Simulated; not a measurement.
# C2Tb, PBE: a self-consistent calculation at fixed positions

Program: an electronic-structure code (development build), plane waves with its own PAW datasets. The cell is a known structure type with other elements put in, then strained and with its atoms displaced. It was generated, and needn't be a real material.

## Input

Lengths are in Å, energies in eV and positions fractional. Keys for the starting density, mixing and convergence are left out.

```yaml
crystal:
  lattice:
    - [3.232195, 0.016059, -7.2e-05]
    - [-1.60219, 2.790294, -0.011115]
    - [-8.5e-05, -0.01519, 3.819797]
  atoms:
    - { symbol: C, position: [0.316294, 0.636976, 0.490032] }
    - { symbol: C, position: [0.636208, 0.30842, 0.484845] }
    - { symbol: Tb, position: [0.024808, 0.999837, 0.991766] }
kpoints:
  mp_grid: { grid: [6, 6, 5], shift: [0.5, 0.0, 0.5] }
magnetization:
  spin_polarized: false
scf:
  occupations: { method: fermi_dirac }
  lower_state_search: "off"
hamiltonian:
  pseudopotentials: { kind: paw }
  xc: pbe
basis:
  ecutwfc: 420
```

## Result

- Free energy: -10438.6692 eV per cell, -3479.5564 eV per atom (its zero depends on the PAW datasets)
- Energy extrapolated to zero smearing: -10438.3557 eV per cell
- Valence electrons: 27
- k-points at the start of the run: 90
- Spin: not polarised

Electrons near each atom are the smooth valence density's integral over a sphere (radii in Å: C 1.06, Tb 1.40). The spheres may overlap, only waves up to 11 Å⁻¹ are summed, and the values aren't ionic charges.

| Atom | Electrons |
|---|---|
| C 1 | 3.63 |
| C 2 | 3.63 |
| Tb 3 | 17.15 |

Long-wave Fourier components of the smooth valence density, as its integral over the cell times exp(-iG·r), in electrons:

| h k l | d, Å | Re | Im |
|---|---|---|---|
| 0 0 1 | 3.820 | 8.14 | 0.27 |
| 1 0 0 | 2.811 | 8.65 | -2.08 |
| 0 1 0 | 2.798 | 8.84 | -0.38 |
| 1 -1 0 | 2.787 | 8.90 | -1.68 |
| 1 0 -1 | 2.268 | 10.3 | -1.73 |
| 0 1 -1 | 2.266 | 10.5 | -0.30 |
| 1 0 1 | 2.260 | 10.5 | -0.55 |
| 1 -1 1 | 2.256 | 10.1 | -0.86 |
| 0 1 1 | 2.249 | 10.3 | 0.84 |
| 1 -1 -1 | 2.247 | 10.0 | -1.97 |
| 0 0 2 | 1.910 | 8.80 | 1.01 |
| 1 1 0 | 1.623 | 6.60 | -0.42 |
| 2 -1 0 | 1.616 | 6.39 | -1.49 |
| 1 -2 0 | 1.609 | 6.50 | -1.08 |

This state isn't known to be the ground state.
